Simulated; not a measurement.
# Rb2MoBr6, PBE: a self-consistent calculation at fixed positions

Program: an electronic-structure code (development build), plane waves with its own PAW datasets. The cell is disordered. It was generated, and needn't be a real material.

## Input

Lengths are in Å, energies in eV and positions fractional. Keys for the starting density, mixing and convergence are left out.

```yaml
crystal:
  lattice:
    - [6.40373, 1.490858, 0.78334]
    - [-0.200836, 7.011225, 0.978612]
    - [-0.944009, 0.709718, 6.913507]
  atoms:
    - { symbol: Rb, position: [0.096638, 0.09237, 0.132828] }
    - { symbol: Rb, position: [0.765628, 0.682259, 0.036662] }
    - { symbol: Mo, position: [0.247447, 0.834428, 0.661009] }
    - { symbol: Br, position: [0.678261, 0.916866, 0.428718] }
    - { symbol: Br, position: [0.83311, 0.109916, 0.691537] }
    - { symbol: Br, position: [0.584006, 0.496274, 0.588629] }
    - { symbol: Br, position: [0.306932, 0.575173, 0.254664] }
    - { symbol: Br, position: [0.002675, 0.541055, 0.546882] }
    - { symbol: Br, position: [0.556184, 0.259792, 0.107428] }
kpoints:
  mp_grid: { grid: [3, 3, 3], shift: [0.5, 0.5, 0.5] }
magnetization:
  spin_polarized: false
scf:
  occupations: { method: fermi_dirac }
  lower_state_search: "off"
hamiltonian:
  pseudopotentials: { kind: paw }
  xc: pbe
basis:
  ecutwfc: 420
```

## Result

- Free energy: -28188.0021 eV per cell, -3132.0002 eV per atom (its zero depends on the PAW datasets)
- Energy extrapolated to zero smearing: -28187.7240 eV per cell
- Valence electrons: 74
- k-points at the start of the run: 14
- Spin: not polarised

Electrons near each atom are the smooth valence density's integral over a sphere (radii in Å: Rb 1.40, Mo 1.40, Br 1.40). The spheres may overlap, only waves up to 11 Å⁻¹ are summed, and the values aren't ionic charges.

| Atom | Electrons |
|---|---|
| Rb 1 | 7.44 |
| Rb 2 | 7.44 |
| Mo 3 | 12.02 |
| Br 4 | 5.98 |
| Br 5 | 6.00 |
| Br 6 | 5.98 |
| Br 7 | 5.99 |
| Br 8 | 5.95 |
| Br 9 | 6.01 |

Long-wave Fourier components of the smooth valence density, as its integral over the cell times exp(-iG·r), in electrons:

| h k l | d, Å | Re | Im |
|---|---|---|---|
| 0 0 1 | 6.802 | -7.95 | 1.27 |
| 0 1 0 | 6.713 | 1.65 | 10.4 |
| 1 0 0 | 6.465 | 0.44 | 0.81 |
| 0 1 1 | 5.494 | -4.66 | -4.67 |
| 1 1 0 | 5.258 | 12.2 | -1.47 |
| 1 0 -1 | 4.792 | -0.55 | -0.14 |
| 1 0 1 | 4.587 | 1.15 | 6.51 |
| 1 1 1 | 4.513 | 1.49 | 7.43 |
| 0 1 -1 | 4.284 | 7.11 | -10.6 |
| 1 -1 0 | 4.223 | -0.40 | -2.53 |
| 1 -1 -1 | 3.922 | 8.08 | 4.87 |
| 1 1 -1 | 3.879 | -9.53 | -10.1 |
| 0 0 2 | 3.401 | 1.28 | -22.5 |
| 0 1 2 | 3.385 | -5.19 | 0.55 |

This state isn't known to be the ground state.
